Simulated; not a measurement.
# AuBr2Li2Ge2, PBE: a self-consistent calculation at fixed positions

Program: an electronic-structure code (development build), plane waves with its own PAW datasets. The cell is disordered. It was generated, and needn't be a real material.

## Input

Lengths are in Å, energies in eV and positions fractional. Keys for the starting density, mixing and convergence are left out.

```yaml
crystal:
  lattice:
    - [5.717948, 0.07698, -0.531912]
    - [0.457832, 5.21917, 0.922566]
    - [0.013792, 0.310552, 6.530991]
  atoms:
    - { symbol: Au, position: [0.697417, 0.05532, 0.496467] }
    - { symbol: Br, position: [0.56668, 0.203404, 0.981988] }
    - { symbol: Br, position: [0.259506, 0.768681, 0.513795] }
    - { symbol: Li, position: [0.094156, 0.758347, 0.971396] }
    - { symbol: Li, position: [0.615516, 0.634913, 0.219351] }
    - { symbol: Ge, position: [0.054412, 0.213101, 0.178078] }
    - { symbol: Ge, position: [0.14907, 0.2474, 0.665219] }
kpoints:
  mp_grid: { grid: [3, 4, 3], shift: [0.5, 0.0, 0.0] }
magnetization:
  spin_polarized: false
scf:
  occupations: { method: fermi_dirac }
  lower_state_search: "off"
hamiltonian:
  pseudopotentials: { kind: paw }
  xc: pbe
basis:
  ecutwfc: 420
```

## Result

- Free energy: -27715.0095 eV per cell, -3959.2871 eV per atom (its zero depends on the PAW datasets)
- Energy extrapolated to zero smearing: -27714.9580 eV per cell
- Valence electrons: 67
- k-points at the start of the run: 19
- Spin: not polarised

Electrons near each atom are the smooth valence density's integral over a sphere (radii in Å: Au 1.40, Br 1.40, Li 1.40, Ge 1.40). The spheres may overlap, only waves up to 11 Å⁻¹ are summed, and the values aren't ionic charges.

| Atom | Electrons |
|---|---|
| Au 1 | 17.66 |
| Br 2 | 5.98 |
| Br 3 | 5.99 |
| Li 4 | 2.35 |
| Li 5 | 2.25 |
| Ge 6 | 12.45 |
| Ge 7 | 12.39 |

Long-wave Fourier components of the smooth valence density, as its integral over the cell times exp(-iG·r), in electrons:

| h k l | d, Å | Re | Im |
|---|---|---|---|
| 0 0 1 | 6.339 | -15.0 | -1.71 |
| 1 0 0 | 5.688 | 8.48 | -1.34 |
| 0 1 0 | 5.160 | 18.8 | -25.1 |
| 0 1 1 | 4.544 | -11.6 | -1.62 |
| 1 0 -1 | 4.489 | -2.85 | -3.24 |
| 1 1 0 | 4.040 | -3.69 | -0.06 |
| 1 0 1 | 4.017 | 9.99 | -8.09 |
| 1 -1 0 | 3.636 | 0.49 | 21.0 |
| 0 1 -1 | 3.617 | -12.0 | 1.10 |
| 1 1 1 | 3.574 | -4.69 | -14.7 |
| 1 -1 -1 | 3.527 | 3.44 | -13.7 |
| 1 1 -1 | 3.261 | 7.33 | -3.72 |
| 0 0 2 | 3.169 | 7.58 | -15.6 |
| 0 1 2 | 3.028 | -2.49 | 6.05 |

This state isn't known to be the ground state.
